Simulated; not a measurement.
# Lu2V2O8, a composed functional: a self-consistent calculation at fixed positions

Program: an electronic-structure code (development build), plane waves with its own PAW datasets. The cell matches entry 9013519 of the Crystallography Open Database, at 1.036 times its volume per atom.

## Input

Lengths are in Å, energies in eV and positions fractional. Keys for the starting density, mixing and convergence are left out.

```yaml
crystal:
  lattice:
    - [-3.55400342, 3.55400342, 3.15494836]
    - [3.55400342, -3.55400342, 3.15494836]
    - [3.55400342, 3.55400342, -3.15494836]
  atoms:
    - { symbol: Lu, position: [0.875, 0.125, 0.75] }
    - { symbol: Lu, position: [0.125, 0.875, 0.25] }
    - { symbol: V, position: [0.625, 0.375, 0.25] }
    - { symbol: V, position: [0.375, 0.625, 0.75] }
    - { symbol: O, position: [0.6392, 0.2032, 0.436] }
    - { symbol: O, position: [0.2032, 0.2672, 0.564] }
    - { symbol: O, position: [0.2672, 0.2032, 0.064] }
    - { symbol: O, position: [0.2032, 0.6392, 0.936] }
    - { symbol: O, position: [0.3608, 0.7968, 0.564] }
    - { symbol: O, position: [0.7968, 0.3608, 0.064] }
    - { symbol: O, position: [0.7328, 0.7968, 0.936] }
    - { symbol: O, position: [0.7968, 0.7328, 0.436] }
kpoints:
  mp_grid: { grid: [4, 4, 4], shift: [0.5, 0.5, 0.5] }
magnetization:
  spin_polarized: false
scf:
  occupations: { method: fermi_dirac, width: 0.0159 }
  lower_state_search: "off"
hamiltonian:
  pseudopotentials: { kind: paw }
  xc: { exchange: pbe, correlation: lda }
total_charge: 2
basis:
  ecutwfc: 420
```

## Result

- Free energy: -40137.6410 eV per cell, -3344.8034 eV per atom (its zero depends on the PAW datasets)
- Energy extrapolated to zero smearing: -40137.6353 eV per cell
- Valence electrons: 122
- k-points at the start of the run: 11
- Spin: not polarised

Electrons near each atom are the smooth valence density's integral over a sphere (radii in Å: Lu 1.40, V 1.40, O 0.95). The spheres may overlap, only waves up to 11 Å⁻¹ are summed, and the values aren't ionic charges.

| Atom | Electrons |
|---|---|
| Lu 1 | 22.72 |
| Lu 2 | 22.72 |
| V 3 | 14.71 |
| V 4 | 14.71 |
| O 5 | 5.67 |
| O 6 | 5.67 |
| O 7 | 5.67 |
| O 8 | 5.67 |
| O 9 | 5.67 |
| O 10 | 5.67 |
| O 11 | 5.67 |
| O 12 | 5.67 |

Long-wave Fourier components of the smooth valence density, as its integral over the cell times exp(-iG·r), in electrons:

| h k l | d, Å | Re | Im |
|---|---|---|---|
| 0 1 0 | 4.719 | 12.9 | 0.00 |
| 0 1 -1 | 4.719 | -12.9 | 0.00 |
| 1 0 0 | 4.719 | 12.9 | 0.00 |
| 1 0 -1 | 4.719 | 12.9 | 0.00 |
| 1 -1 1 | 3.554 | -61.3 | 0.00 |
| 1 -1 -1 | 3.554 | 61.3 | 0.00 |
| 0 1 1 | 2.839 | 2.49 | 0.00 |
| 0 1 -2 | 2.839 | -2.49 | 0.00 |
| 1 0 1 | 2.839 | -2.49 | 0.00 |
| 1 0 -2 | 2.839 | -2.49 | 0.00 |
| 1 -2 0 | 2.839 | -2.49 | 0.00 |
| 1 -2 1 | 2.839 | -2.49 | 0.00 |
| 2 -1 0 | 2.839 | -2.49 | 0.00 |
| 2 -1 -1 | 2.839 | 2.49 | 0.00 |

This state isn't known to be the ground state.
